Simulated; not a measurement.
# B6Th, HSE06: a self-consistent calculation at fixed positions

Program: an electronic-structure code (development build), plane waves with its own PAW datasets. The cell is a known structure type with other elements put in, at an estimated volume, with no exact symmetry. It was generated, and needn't be a real material.

## Input

Lengths are in Å, energies in eV and positions fractional. Keys for the starting density, mixing and convergence are left out.

```yaml
crystal:
  lattice:
    - [4.0347026, -0.01911183, 0.00152323]
    - [-0.01911183, 4.03510066, 0.01461416]
    - [0.00152323, 0.01461416, 4.02357195]
  atoms:
    - { symbol: B, position: [0.220106, 0.498824, 0.473452] }
    - { symbol: B, position: [0.48756, 0.218728, 0.46168] }
    - { symbol: B, position: [0.804917, 0.48966, 0.467799] }
    - { symbol: B, position: [0.488579, 0.849988, 0.524703] }
    - { symbol: B, position: [0.503349, 0.520722, 0.200511] }
    - { symbol: B, position: [0.519481, 0.516593, 0.829472] }
    - { symbol: Th, position: [0.020133, 0.002514, 0.002062] }
kpoints:
  mp_grid: { grid: [3, 3, 3], shift: [0, 0, 0] }
magnetization:
  spin_polarized: false
scf:
  occupations: { method: fermi_dirac }
hamiltonian:
  pseudopotentials: { kind: paw }
  xc: hse06
basis:
  ecutwfc: 420
```

## Result

The hybrid ran on the mesh above. Its free energy and density were then corrected to a 5×5×5 mesh, by adding the change that a PBE run showed between the two meshes.

- Free energy: -14173.9468 eV per cell, -2024.8495 eV per atom (its zero depends on the PAW datasets)
- Valence electrons: 30
- k-points at the start of the run: 14
- Spin: not polarised

Electrons near each atom are the smooth valence density's integral over a sphere (radii in Å: B 1.15, Th 1.40). The spheres may overlap, only waves up to 11 Å⁻¹ are summed, and the values aren't ionic charges.

| Atom | Electrons |
|---|---|
| B 1 | 3.90 |
| B 2 | 4.13 |
| B 3 | 3.64 |
| B 4 | 3.58 |
| B 5 | 4.21 |
| B 6 | 3.56 |
| Th 7 | 8.54 |

Long-wave Fourier components of the smooth valence density, as its integral over the cell times exp(-iG·r), in electrons:

| h k l | d, Å | Re | Im |
|---|---|---|---|
| 0 1 0 | 4.035 | -0.28 | -0.13 |
| 1 0 0 | 4.035 | -0.86 | -0.90 |
| 0 0 1 | 4.024 | -0.15 | -1.18 |
| 1 -1 0 | 2.867 | 4.24 | -0.53 |
| 0 1 1 | 2.860 | 3.39 | 1.13 |
| 1 0 1 | 2.850 | 4.05 | 0.05 |
| 1 0 -1 | 2.848 | 4.25 | -0.14 |
| 1 1 0 | 2.840 | 4.17 | -0.74 |
| 0 1 -1 | 2.839 | 4.28 | -0.22 |
| 1 -1 -1 | 2.340 | 4.19 | 0.10 |
| 1 -1 1 | 2.330 | 3.62 | -0.14 |
| 1 1 1 | 2.326 | 4.16 | -0.72 |
| 1 1 -1 | 2.314 | 3.35 | -0.50 |
| 0 2 0 | 2.017 | 2.71 | 0.11 |

This state isn't known to be the ground state.
